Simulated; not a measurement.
# Nb4Pt4Si4, a composed functional: a self-consistent calculation at fixed positions

Program: an electronic-structure code (development build), plane waves with its own PAW datasets. The cell matches entry 1522281 of the Crystallography Open Database, at 0.985 times its volume per atom.

## Input

Lengths are in Å, energies in eV and positions fractional. Keys for the starting density, mixing and convergence are left out.

```yaml
crystal:
  lattice:
    - [6.377875, 0.0, 0.0]
    - [0.0, 3.797278, 0.0]
    - [0.0, 0.0, 7.317992]
  atoms:
    - { symbol: Nb, position: [0.0264, 0.25, 0.1687] }
    - { symbol: Nb, position: [0.4736, 0.75, 0.6687] }
    - { symbol: Nb, position: [0.5264, 0.25, 0.3313] }
    - { symbol: Nb, position: [0.9736, 0.75, 0.8313] }
    - { symbol: Pt, position: [0.1506, 0.25, 0.5637] }
    - { symbol: Pt, position: [0.3494, 0.75, 0.0637] }
    - { symbol: Pt, position: [0.6506, 0.25, 0.9363] }
    - { symbol: Pt, position: [0.8494, 0.75, 0.4363] }
    - { symbol: Si, position: [0.7706, 0.25, 0.6308] }
    - { symbol: Si, position: [0.7294, 0.75, 0.1308] }
    - { symbol: Si, position: [0.2706, 0.25, 0.8692] }
    - { symbol: Si, position: [0.2294, 0.75, 0.3692] }
kpoints:
  mp_grid: { grid: [3, 5, 3], shift: [0.5, 0.0, 0.5] }
magnetization:
  spin_polarized: false
scf:
  occupations: { method: fermi_dirac }
  lower_state_search: "off"
hamiltonian:
  pseudopotentials: { kind: paw }
  xc: { exchange: r2scan, correlation: pbe }
basis:
  ecutwfc: 500
```

## Result

- Free energy: -70957.8901 eV per cell, -5913.1575 eV per atom (its zero depends on the PAW datasets)
- Energy extrapolated to zero smearing: -70957.7869 eV per cell
- Valence electrons: 140
- k-points at the start of the run: 12
- Spin: not polarised

Electrons near each atom are the smooth valence density's integral over a sphere (radii in Å: Nb 1.40, Pt 1.40, Si 1.40). The spheres may overlap, only waves up to 11 Å⁻¹ are summed, and the values aren't ionic charges.

| Atom | Electrons |
|---|---|
| Nb 1 | 11.35 |
| Nb 2 | 11.35 |
| Nb 3 | 11.35 |
| Nb 4 | 11.35 |
| Pt 5 | 17.47 |
| Pt 6 | 17.47 |
| Pt 7 | 17.47 |
| Pt 8 | 17.47 |
| Si 9 | 4.19 |
| Si 10 | 4.19 |
| Si 11 | 4.19 |
| Si 12 | 4.19 |

Long-wave Fourier components of the smooth valence density, as its integral over the cell times exp(-iG·r), in electrons:

| h k l | d, Å | Re | Im |
|---|---|---|---|
| 1 0 1 | 4.808 | -13.2 | 0.00 |
| 1 0 -1 | 4.808 | -13.2 | 0.00 |
| 0 0 2 | 3.659 | 17.9 | 0.00 |
| 0 1 1 | 3.370 | -3.59 | 0.00 |
| 0 1 -1 | 3.370 | 3.59 | 0.00 |
| 2 0 0 | 3.189 | 7.71 | 0.00 |
| 1 0 2 | 3.174 | -25.7 | 0.00 |
| 1 0 -2 | 3.174 | 25.7 | 0.00 |
| 1 1 1 | 2.980 | 27.2 | 0.00 |
| 1 1 -1 | 2.980 | 27.2 | 0.00 |
| 1 -1 1 | 2.980 | -27.2 | 0.00 |
| 1 -1 -1 | 2.980 | -27.2 | 0.00 |
| 2 0 1 | 2.923 | 7.53 | 0.00 |
| 2 0 -1 | 2.923 | -7.53 | 0.00 |

This state isn't known to be the ground state.
